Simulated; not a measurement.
# Na2Ta2Ge2O10, a composed functional: a self-consistent calculation at fixed positions

Program: an electronic-structure code (development build), plane waves with its own PAW datasets. The cell matches entry 2102920 of the Crystallography Open Database, at 0.974 times its volume per atom.

## Input

Lengths are in Å, energies in eV and positions fractional. Keys for the starting density, mixing and convergence are left out.

```yaml
crystal:
  lattice:
    - [3.39663321, 4.42692216, 0.0]
    - [3.39663321, -4.42692216, 0.0]
    - [3.09067853, 0.0, -6.67109864]
  atoms:
    - { symbol: Na, position: [0.32594, 0.67406, 0.25] }
    - { symbol: Na, position: [0.67406, 0.32594, 0.75] }
    - { symbol: Ta, position: [0.0, 0.0, 0.0] }
    - { symbol: Ta, position: [0.0, 0.0, 0.5] }
    - { symbol: Ge, position: [0.31758, 0.68242, 0.75] }
    - { symbol: Ge, position: [0.68242, 0.31758, 0.25] }
    - { symbol: O, position: [0.06634, 0.93366, 0.25] }
    - { symbol: O, position: [0.93366, 0.06634, 0.75] }
    - { symbol: O, position: [0.63408, 0.75742, 0.58882] }
    - { symbol: O, position: [0.24258, 0.36592, 0.91118] }
    - { symbol: O, position: [0.36592, 0.24258, 0.41118] }
    - { symbol: O, position: [0.75742, 0.63408, 0.08882] }
    - { symbol: O, position: [0.30306, 0.89238, 0.88763] }
    - { symbol: O, position: [0.10762, 0.69694, 0.61237] }
    - { symbol: O, position: [0.69694, 0.10762, 0.11237] }
    - { symbol: O, position: [0.89238, 0.30306, 0.38763] }
kpoints:
  mp_grid: { grid: [4, 4, 3], shift: [0.0, 0.0, 0.5] }
magnetization:
  spin_polarized: false
scf:
  occupations: { method: fermi_dirac }
  lower_state_search: "off"
hamiltonian:
  pseudopotentials: { kind: paw }
  xc: { exchange: r2scan, correlation: pbesol }
basis:
  ecutwfc: 500
```

## Result

- Free energy: -37224.8317 eV per cell, -2326.5520 eV per atom (its zero depends on the PAW datasets)
- Energy extrapolated to zero smearing: -37224.8317 eV per cell
- Valence electrons: 132
- k-points at the start of the run: 17
- Spin: not polarised

Electrons near each atom are the smooth valence density's integral over a sphere (radii in Å: Na 1.40, Ta 1.40, Ge 1.40, O 0.95). The spheres may overlap, only waves up to 11 Å⁻¹ are summed, and the values aren't ionic charges.

| Atom | Electrons |
|---|---|
| Na 1 | 8.32 |
| Na 2 | 8.32 |
| Ta 3 | 11.95 |
| Ta 4 | 11.95 |
| Ge 5 | 15.20 |
| Ge 6 | 15.20 |
| O 7 | 5.90 |
| O 8 | 5.90 |
| O 9 | 5.89 |
| O 10 | 5.89 |
| O 11 | 5.89 |
| O 12 | 5.89 |
| O 13 | 5.88 |
| O 14 | 5.88 |
| O 15 | 5.88 |
| O 16 | 5.88 |

Long-wave Fourier components of the smooth valence density, as its integral over the cell times exp(-iG·r), in electrons:

| h k l | d, Å | Re | Im |
|---|---|---|---|
| 0 1 0 | 5.059 | 10.7 | 0.00 |
| 1 0 0 | 5.059 | 10.7 | 0.00 |
| 0 1 1 | 4.933 | -12.9 | 0.00 |
| 1 0 1 | 4.933 | 12.9 | 0.00 |
| 1 -1 0 | 4.427 | -1.40 | 0.00 |
| 1 -1 1 | 3.689 | -11.9 | 0.00 |
| 1 -1 -1 | 3.689 | 11.9 | 0.00 |
| 0 1 -1 | 3.492 | 15.8 | 0.00 |
| 1 0 -1 | 3.492 | -15.8 | 0.00 |
| 0 1 2 | 3.370 | 36.3 | 0.00 |
| 1 0 2 | 3.370 | 36.3 | 0.00 |
| 0 0 2 | 3.336 | -17.9 | 0.00 |
| 1 1 0 | 3.082 | 46.8 | 0.00 |
| 1 1 2 | 2.970 | -27.2 | 0.00 |

This state isn't known to be the ground state.
